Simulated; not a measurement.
# Ce2P2, r2SCAN: a self-consistent calculation at fixed positions

Program: an electronic-structure code (development build), plane waves with its own PAW datasets. The cell is a known structure type with other elements put in, at an estimated volume. It was generated, and needn't be a real material.

## Input

Lengths are in Å, energies in eV and positions fractional. Keys for the starting density, mixing and convergence are left out.

```yaml
crystal:
  lattice:
    - [2.97210464, 2.97210464, 0.0]
    - [-2.97210464, 2.97210464, 0.0]
    - [0.0, 0.0, 5.94420928]
  atoms:
    - { symbol: Ce, position: [0.0, 0.0, 0.0], spin: 1.0 }
    - { symbol: Ce, position: [0.5, 0.5, 0.5], spin: 1.0 }
    - { symbol: P, position: [0.0, 0.0, 0.5] }
    - { symbol: P, position: [0.5, 0.5, 0.0] }
kpoints:
  mp_grid: { grid: [4, 4, 3], shift: [0.5, 0.5, 0.5] }
magnetization:
  spin_polarized: true
scf:
  occupations: { method: gaussian, width: 0.016 }
  lower_state_search: "off"
hamiltonian:
  pseudopotentials: { kind: paw }
  xc: r2scan
basis:
  ecutwfc: 500
```

## Result

- Free energy: -14704.7869 eV per cell, -3676.1967 eV per atom (its zero depends on the PAW datasets)
- Energy extrapolated to zero smearing: -14704.7869 eV per cell
- Valence electrons: 34
- k-points at the start of the run: 6
- Spin: collinear
- Total spin moment of the cell: about 2.0 μB

Electrons near each atom are the smooth valence density's integral over a sphere (radii in Å: Ce 1.40, P 1.39). The spheres may overlap, only waves up to 11 Å⁻¹ are summed, and the values aren't ionic charges. The spin moments are the program's own, from other spheres that don't overlap.

| Atom | Electrons | Spin moment, μB |
|---|---|---|
| Ce 1 | 9.27 | 0.93 |
| Ce 2 | 9.27 | 0.93 |
| P 3 | 4.60 | -0.02 |
| P 4 | 4.60 | -0.02 |

Long-wave Fourier components of the smooth valence density, as its integral over the cell times exp(-iG·r), in electrons:

| h k l | d, Å | Re | Im |
|---|---|---|---|
| 0 1 1 | 3.432 | 6.35 | 0.00 |
| 0 1 -1 | 3.432 | 6.35 | 0.00 |
| 1 0 1 | 3.432 | 6.35 | 0.00 |
| 1 0 -1 | 3.432 | 6.35 | 0.00 |
| 0 0 2 | 2.972 | 12.6 | 0.00 |
| 1 1 0 | 2.972 | 12.6 | 0.00 |
| 1 -1 0 | 2.972 | 12.6 | 0.00 |
| 0 2 0 | 2.102 | 4.64 | 0.00 |
| 1 1 2 | 2.102 | 4.63 | 0.00 |
| 1 1 -2 | 2.102 | 4.63 | 0.00 |
| 1 -1 2 | 2.102 | 4.63 | 0.00 |
| 1 -1 -2 | 2.102 | 4.63 | 0.00 |
| 2 0 0 | 2.102 | 4.64 | 0.00 |
| 0 1 3 | 1.792 | 1.73 | 0.00 |

This state isn't known to be the ground state. An open f shell has many self-consistent states, and a run often ends in a higher one.
